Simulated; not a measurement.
# Si6Mo10, PBE: a self-consistent calculation at fixed positions

Program: an electronic-structure code (development build), plane waves with its own PAW datasets. The cell matches entry 1537674 of the Crystallography Open Database, at 1.019 times its volume per atom.

## Input

Lengths are in Å, energies in eV and positions fractional. Keys for the starting density, mixing and convergence are left out.

```yaml
crystal:
  lattice:
    - [0.0, 0.0, 4.930709]
    - [4.840145, -4.840145, 2.465354]
    - [4.840145, 4.840145, -2.465354]
  atoms:
    - { symbol: Si, position: [0.25, 0.0, 0.0] }
    - { symbol: Si, position: [0.75, 0.0, 0.0] }
    - { symbol: Mo, position: [0.75, 0.5, 0.5] }
    - { symbol: Mo, position: [0.25, 0.5, 0.5] }
    - { symbol: Si, position: [0.67, 0.5, 0.84] }
    - { symbol: Si, position: [0.17, 0.16, 0.5] }
    - { symbol: Si, position: [0.33, 0.5, 0.16] }
    - { symbol: Si, position: [0.83, 0.84, 0.5] }
    - { symbol: Mo, position: [0.223, 0.851, 0.297] }
    - { symbol: Mo, position: [0.074, 0.703, 0.851] }
    - { symbol: Mo, position: [0.777, 0.149, 0.703] }
    - { symbol: Mo, position: [0.926, 0.297, 0.149] }
    - { symbol: Mo, position: [0.277, 0.297, 0.851] }
    - { symbol: Mo, position: [0.426, 0.851, 0.703] }
    - { symbol: Mo, position: [0.723, 0.703, 0.149] }
    - { symbol: Mo, position: [0.574, 0.149, 0.297] }
kpoints:
  mp_grid: { grid: [4, 3, 3], shift: [0.5, 0.5, 0.5] }
magnetization:
  spin_polarized: false
scf:
  occupations: { method: fermi_dirac }
  lower_state_search: "off"
hamiltonian:
  pseudopotentials: { kind: paw }
  xc: pbe
basis:
  ecutwfc: 420
```

## Result

- Free energy: -53381.5582 eV per cell, -3336.3474 eV per atom (its zero depends on the PAW datasets)
- Energy extrapolated to zero smearing: -53381.3815 eV per cell
- Valence electrons: 164
- k-points at the start of the run: 12
- Spin: not polarised

Electrons near each atom are the smooth valence density's integral over a sphere (radii in Å: Si 1.40, Mo 1.40). The spheres may overlap, only waves up to 11 Å⁻¹ are summed, and the values aren't ionic charges.

| Atom | Electrons |
|---|---|
| Si 1 | 4.14 |
| Si 2 | 4.14 |
| Mo 3 | 13.01 |
| Mo 4 | 13.01 |
| Si 5 | 3.87 |
| Si 6 | 3.87 |
| Si 7 | 3.87 |
| Si 8 | 3.87 |
| Mo 9 | 12.83 |
| Mo 10 | 12.83 |
| Mo 11 | 12.83 |
| Mo 12 | 12.83 |
| Mo 13 | 12.83 |
| Mo 14 | 12.83 |
| Mo 15 | 12.83 |
| Mo 16 | 12.83 |

Long-wave Fourier components of the smooth valence density, as its integral over the cell times exp(-iG·r), in electrons:

| h k l | d, Å | Re | Im |
|---|---|---|---|
| 0 1 0 | 6.845 | -6.42 | 0.00 |
| 0 0 1 | 6.845 | -6.42 | 0.00 |
| 0 1 1 | 4.840 | 6.44 | 0.00 |
| 0 1 -1 | 4.840 | 6.45 | 0.00 |
| 0 2 0 | 3.422 | -17.2 | 0.00 |
| 0 0 2 | 3.422 | -17.2 | 0.00 |
| 1 1 1 | 3.253 | -17.5 | 0.00 |
| 1 2 0 | 3.253 | 17.5 | 0.00 |
| 1 -1 0 | 3.253 | -17.5 | 0.00 |
| 1 -1 -1 | 3.253 | 17.5 | 0.00 |
| 1 0 1 | 3.253 | 17.5 | 0.00 |
| 1 2 -1 | 3.253 | -17.5 | 0.00 |
| 1 0 -2 | 3.253 | -17.5 | 0.00 |
| 1 1 -2 | 3.253 | 17.5 | 0.00 |

This state isn't known to be the ground state.
